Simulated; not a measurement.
# Sn4Se4, PBEsol: a self-consistent calculation at fixed positions

Program: an electronic-structure code (development build), plane waves with its own PAW datasets. The cell is a known structure type with other elements put in, then strained and with its atoms displaced. It was generated, and needn't be a real material.

## Input

Lengths are in Å, energies in eV and positions fractional. Keys for the starting density, mixing and convergence are left out.

```yaml
crystal:
  lattice:
    - [4.635086, -0.01966, -0.028989]
    - [-0.048345, 11.239332, -0.010551]
    - [-0.025366, -0.003754, 4.022098]
  atoms:
    - { symbol: Sn, position: [0.114659, 0.120636, 0.264021] }
    - { symbol: Sn, position: [0.892109, 0.880482, 0.724327] }
    - { symbol: Sn, position: [0.633217, 0.376142, 0.778831] }
    - { symbol: Sn, position: [0.365228, 0.618291, 0.274172] }
    - { symbol: Se, position: [0.500345, 0.853717, 0.236714] }
    - { symbol: Se, position: [0.495758, 0.148332, 0.751076] }
    - { symbol: Se, position: [0.016476, 0.648112, 0.75613] }
    - { symbol: Se, position: [0.002815, 0.35322, 0.254266] }
kpoints:
  mp_grid: { grid: [4, 2, 5], shift: [0.0, 0.0, 0.5] }
magnetization:
  spin_polarized: false
scf:
  occupations: { method: fermi_dirac }
  lower_state_search: "off"
hamiltonian:
  pseudopotentials: { kind: paw }
  xc: pbesol
basis:
  ecutwfc: 420
```

## Result

- Free energy: -45498.8839 eV per cell, -5687.3605 eV per atom (its zero depends on the PAW datasets)
- Energy extrapolated to zero smearing: -45498.8816 eV per cell
- Valence electrons: 120
- k-points at the start of the run: 22
- Spin: not polarised

Electrons near each atom are the smooth valence density's integral over a sphere (radii in Å: Sn 1.40, Se 1.40). The spheres may overlap, only waves up to 11 Å⁻¹ are summed, and the values aren't ionic charges.

| Atom | Electrons |
|---|---|
| Sn 1 | 12.17 |
| Sn 2 | 12.14 |
| Sn 3 | 12.21 |
| Sn 4 | 12.21 |
| Se 5 | 15.02 |
| Se 6 | 15.07 |
| Se 7 | 15.11 |
| Se 8 | 15.09 |

Long-wave Fourier components of the smooth valence density, as its integral over the cell times exp(-iG·r), in electrons:

| h k l | d, Å | Re | Im |
|---|---|---|---|
| 0 1 0 | 11.239 | 0.14 | -0.44 |
| 0 2 0 | 5.620 | -13.0 | 0.20 |
| 1 0 0 | 4.635 | 1.99 | -2.36 |
| 1 -1 0 | 4.298 | -11.8 | 0.29 |
| 1 1 0 | 4.272 | -7.58 | 1.24 |
| 0 0 1 | 4.022 | -0.89 | -0.09 |
| 0 1 -1 | 3.789 | -1.28 | -1.48 |
| 0 1 1 | 3.784 | -1.32 | -1.04 |
| 0 3 0 | 3.746 | 0.29 | 0.94 |
| 1 -2 0 | 3.591 | 27.2 | -0.09 |
| 1 2 0 | 3.561 | -26.6 | 0.28 |
| 0 2 -1 | 3.274 | -10.3 | 3.34 |
| 0 2 1 | 3.268 | 9.18 | 1.40 |
| 1 0 -1 | 3.057 | 18.6 | 1.60 |

This state isn't known to be the ground state.
